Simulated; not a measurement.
# Pd4Er4Ge8, r2SCAN: a self-consistent calculation at fixed positions

Program: an electronic-structure code (development build), plane waves with its own PAW datasets. The cell is a known structure type with other elements put in, then strained and with its atoms displaced. It was generated, and needn't be a real material.

## Input

Lengths are in Å, energies in eV and positions fractional. Keys for the starting density, mixing and convergence are left out.

```yaml
crystal:
  lattice:
    - [0.020267, 0.022008, 8.962631]
    - [4.366689, -0.00793, 0.009998]
    - [2.158178, 8.276122, -4.455736]
  atoms:
    - { symbol: Pd, position: [0.400652, 0.347733, 0.302286] }
    - { symbol: Pd, position: [0.113398, 0.648496, 0.713265] }
    - { symbol: Pd, position: [0.595729, 0.659241, 0.705036] }
    - { symbol: Pd, position: [0.890954, 0.355165, 0.297062] }
    - { symbol: Er, position: [0.691016, 0.820484, 0.385188] }
    - { symbol: Er, position: [0.323085, 0.157752, 0.640336] }
    - { symbol: Ge, position: [0.57935, 0.434996, 0.16127] }
    - { symbol: Ge, position: [0.421763, 0.593424, 0.83151] }
    - { symbol: Ge, position: [0.080359, 0.441062, 0.154164] }
    - { symbol: Ge, position: [0.927557, 0.57258, 0.844643] }
    - { symbol: Er, position: [0.26765, 0.997772, 0.007764] }
    - { symbol: Er, position: [0.734602, 0.005276, 0.992579] }
    - { symbol: Ge, position: [0.626808, 0.167436, 0.588818] }
    - { symbol: Ge, position: [0.042878, 0.80426, 0.407444] }
    - { symbol: Ge, position: [0.36922, 0.774343, 0.410509] }
    - { symbol: Ge, position: [0.952581, 0.210838, 0.593739] }
kpoints:
  mp_grid: { grid: [3, 4, 2], shift: [0.5, 0.0, 0.0] }
magnetization:
  spin_polarized: false
scf:
  occupations: { method: gaussian, width: 0.0116 }
  lower_state_search: standard
hamiltonian:
  pseudopotentials: { kind: paw }
  xc: r2scan
basis:
  ecutwfc: 500
```

## Result

- Free energy: -110761.9768 eV per cell, -6922.6236 eV per atom (its zero depends on the PAW datasets)
- Energy extrapolated to zero smearing: -110761.9679 eV per cell
- Valence electrons: 272
- k-points at the start of the run: 14
- Spin: not polarised

Electrons near each atom are the smooth valence density's integral over a sphere (radii in Å: Pd 1.40, Er 1.40, Ge 1.40). The spheres may overlap, only waves up to 11 Å⁻¹ are summed, and the values aren't ionic charges.

| Atom | Electrons |
|---|---|
| Pd 1 | 17.62 |
| Pd 2 | 17.56 |
| Pd 3 | 17.65 |
| Pd 4 | 17.55 |
| Er 5 | 20.02 |
| Er 6 | 20.10 |
| Ge 7 | 13.11 |
| Ge 8 | 13.30 |
| Ge 9 | 12.81 |
| Ge 10 | 12.82 |
| Er 11 | 19.82 |
| Er 12 | 19.81 |
| Ge 13 | 13.10 |
| Ge 14 | 12.93 |
| Ge 15 | 13.04 |
| Ge 16 | 12.95 |

Long-wave Fourier components of the smooth valence density, as its integral over the cell times exp(-iG·r), in electrons:

| h k l | d, Å | Re | Im |
|---|---|---|---|
| 0 0 1 | 8.291 | -22.5 | 3.16 |
| 1 0 0 | 7.901 | -15.2 | -0.27 |
| 1 0 -1 | 7.868 | -9.49 | -0.25 |
| 1 0 1 | 4.715 | 15.9 | -4.92 |
| 1 0 -2 | 4.694 | 16.0 | 3.75 |
| 2 0 -1 | 4.481 | -32.3 | -3.83 |
| 0 1 0 | 4.226 | -8.54 | 5.12 |
| 0 1 1 | 4.219 | -18.1 | 3.76 |
| 0 0 2 | 4.146 | -15.4 | 2.20 |
| 2 0 0 | 3.950 | 1.09 | 2.36 |
| 2 0 -2 | 3.934 | -2.21 | -1.44 |
| 1 1 0 | 3.933 | -13.3 | 0.19 |
| 1 -1 -1 | 3.918 | -9.09 | 1.01 |
| 1 1 -1 | 3.555 | -1.03 | 2.57 |

This state isn't known to be the ground state.
